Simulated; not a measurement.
# TiNaS2, LC-ωPBE: a self-consistent calculation at fixed positions

Program: an electronic-structure code (development build), plane waves with its own PAW datasets. The cell is strained, with displaced atoms. It was generated, and needn't be a real material.

## Input

Lengths are in Å, energies in eV and positions fractional. Keys for the starting density, mixing and convergence are left out.

```yaml
crystal:
  lattice:
    - [1.773116, 3.0274, -0.014086]
    - [-1.780899, 3.031894, 0.003121]
    - [-1.812331, 0.999606, 6.95673]
  atoms:
    - { symbol: Ti, position: [0.005978, 0.082826, 0.97513] }
    - { symbol: Na, position: [0.478135, 0.012488, 0.49356] }
    - { symbol: S, position: [0.288524, 0.465732, 0.800372] }
    - { symbol: S, position: [0.751639, 0.46518, 0.160363] }
kpoints:
  mp_grid: { grid: [4, 4, 2], shift: [0, 0, 0] }
magnetization:
  spin_polarized: false
scf:
  occupations: { method: fermi_dirac }
hamiltonian:
  pseudopotentials: { kind: paw }
  xc: lc_wpbe
basis:
  ecutwfc: 420
```

## Result

The hybrid ran on the mesh above. Its free energy and density were then corrected to a 6×6×3 mesh, by adding the change that a PBE run showed between the two meshes.

- Free energy: -5797.8179 eV per cell, -1449.4545 eV per atom (its zero depends on the PAW datasets)
- Valence electrons: 33
- k-points at the start of the run: 20
- Spin: not polarised

Electrons near each atom are the smooth valence density's integral over a sphere (radii in Å: Ti 1.40, Na 1.40, S 1.32). The spheres may overlap, only waves up to 11 Å⁻¹ are summed, and the values aren't ionic charges.

| Atom | Electrons |
|---|---|
| Ti 1 | 11.47 |
| Na 2 | 8.20 |
| S 3 | 5.64 |
| S 4 | 5.67 |

Long-wave Fourier components of the smooth valence density, as its integral over the cell times exp(-iG·r), in electrons:

| h k l | d, Å | Re | Im |
|---|---|---|---|
| 0 0 1 | 6.950 | 6.74 | 1.88 |
| 0 0 2 | 3.475 | 10.4 | 1.94 |
| 0 1 1 | 3.039 | -2.12 | -3.23 |
| 1 0 0 | 3.025 | 0.07 | -1.10 |
| 1 1 0 | 3.000 | 0.11 | -4.18 |
| 1 0 -1 | 2.946 | 8.78 | 0.55 |
| 0 1 0 | 2.939 | 7.65 | -5.28 |
| 1 1 1 | 2.906 | 8.79 | -3.10 |
| 0 1 2 | 2.652 | 15.0 | -0.18 |
| 1 0 1 | 2.628 | 16.0 | 1.89 |
| 1 1 -1 | 2.623 | 15.0 | -4.25 |
| 1 0 -2 | 2.480 | -2.63 | -1.51 |
| 0 1 -1 | 2.464 | -2.81 | -3.31 |
| 1 1 2 | 2.447 | -2.84 | -3.35 |

This state isn't known to be the ground state.
